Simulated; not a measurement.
# C2Cl2O4Pb2Pt, r2SCAN: a self-consistent calculation at fixed positions

Program: an electronic-structure code (development build), plane waves with its own PAW datasets. The cell is a crystal's, with a point defect. It was generated, and needn't be a real material.

## Input

Lengths are in Å, energies in eV and positions fractional. Keys for the starting density, mixing and convergence are left out.

```yaml
crystal:
  lattice:
    - [3.028281, 3.008979, 0.000527]
    - [3.046848, -3.027766, -0.00333]
    - [0.882917, -0.00888, -9.510748]
  atoms:
    - { symbol: C, position: [0.631135, 0.368472, 0.503481] }
    - { symbol: C, position: [0.361986, 0.63599, 0.499739] }
    - { symbol: Cl, position: [0.289498, 0.266551, 0.883154] }
    - { symbol: Cl, position: [0.723882, 0.724111, 0.11968] }
    - { symbol: O, position: [0.783339, 0.32657, 0.611054] }
    - { symbol: O, position: [0.668542, 0.210729, 0.391526] }
    - { symbol: O, position: [0.221262, 0.671926, 0.388899] }
    - { symbol: O, position: [0.327581, 0.780553, 0.612016] }
    - { symbol: Pb, position: [0.772769, 0.774362, 0.777292] }
    - { symbol: Pb, position: [0.216423, 0.222158, 0.223323] }
    - { symbol: Pt, position: [0.311351, 0.733207, 0.963819] }
kpoints:
  mp_grid: { grid: [4, 4, 2], shift: [0.0, 0.0, 0.0] }
magnetization:
  spin_polarized: false
scf:
  occupations: { method: fermi_dirac }
  lower_state_search: "off"
hamiltonian:
  pseudopotentials: { kind: paw }
  xc: r2scan
total_charge: 1
basis:
  ecutwfc: 500
```

## Result

- Free energy: -41330.7997 eV per cell, -3757.3454 eV per atom (its zero depends on the PAW datasets)
- Energy extrapolated to zero smearing: -41330.7476 eV per cell
- Valence electrons: 91
- k-points at the start of the run: 20
- Spin: not polarised

Electrons near each atom are the smooth valence density's integral over a sphere (radii in Å: C 1.06, Cl 1.28, O 0.95, Pb 1.40, Pt 1.40). The spheres may overlap, only waves up to 11 Å⁻¹ are summed, and the values aren't ionic charges.

| Atom | Electrons |
|---|---|
| C 1 | 5.30 |
| C 2 | 5.42 |
| Cl 3 | 6.43 |
| Cl 4 | 6.24 |
| O 5 | 5.93 |
| O 6 | 5.86 |
| O 7 | 5.95 |
| O 8 | 5.91 |
| Pb 9 | 11.83 |
| Pb 10 | 11.67 |
| Pt 11 | 17.20 |

Long-wave Fourier components of the smooth valence density, as its integral over the cell times exp(-iG·r), in electrons:

| h k l | d, Å | Re | Im |
|---|---|---|---|
| 0 0 1 | 9.510 | 5.04 | 3.90 |
| 0 0 2 | 4.755 | 4.15 | 6.27 |
| 0 1 0 | 4.286 | -5.91 | 14.0 |
| 1 0 0 | 4.260 | -10.5 | -12.7 |
| 0 1 1 | 4.009 | -11.8 | 12.5 |
| 1 0 1 | 3.985 | -9.78 | -13.7 |
| 0 1 -1 | 3.813 | 18.7 | 13.1 |
| 1 0 -1 | 3.797 | 9.59 | -9.65 |
| 0 1 2 | 3.295 | -9.28 | 10.1 |
| 1 0 2 | 3.280 | -2.28 | -12.4 |
| 0 0 3 | 3.170 | 1.39 | 7.30 |
| 0 1 -2 | 3.083 | -4.38 | 9.71 |
| 1 0 -2 | 3.076 | -17.1 | -6.76 |
| 1 1 0 | 3.024 | 7.78 | -3.36 |

This state isn't known to be the ground state.
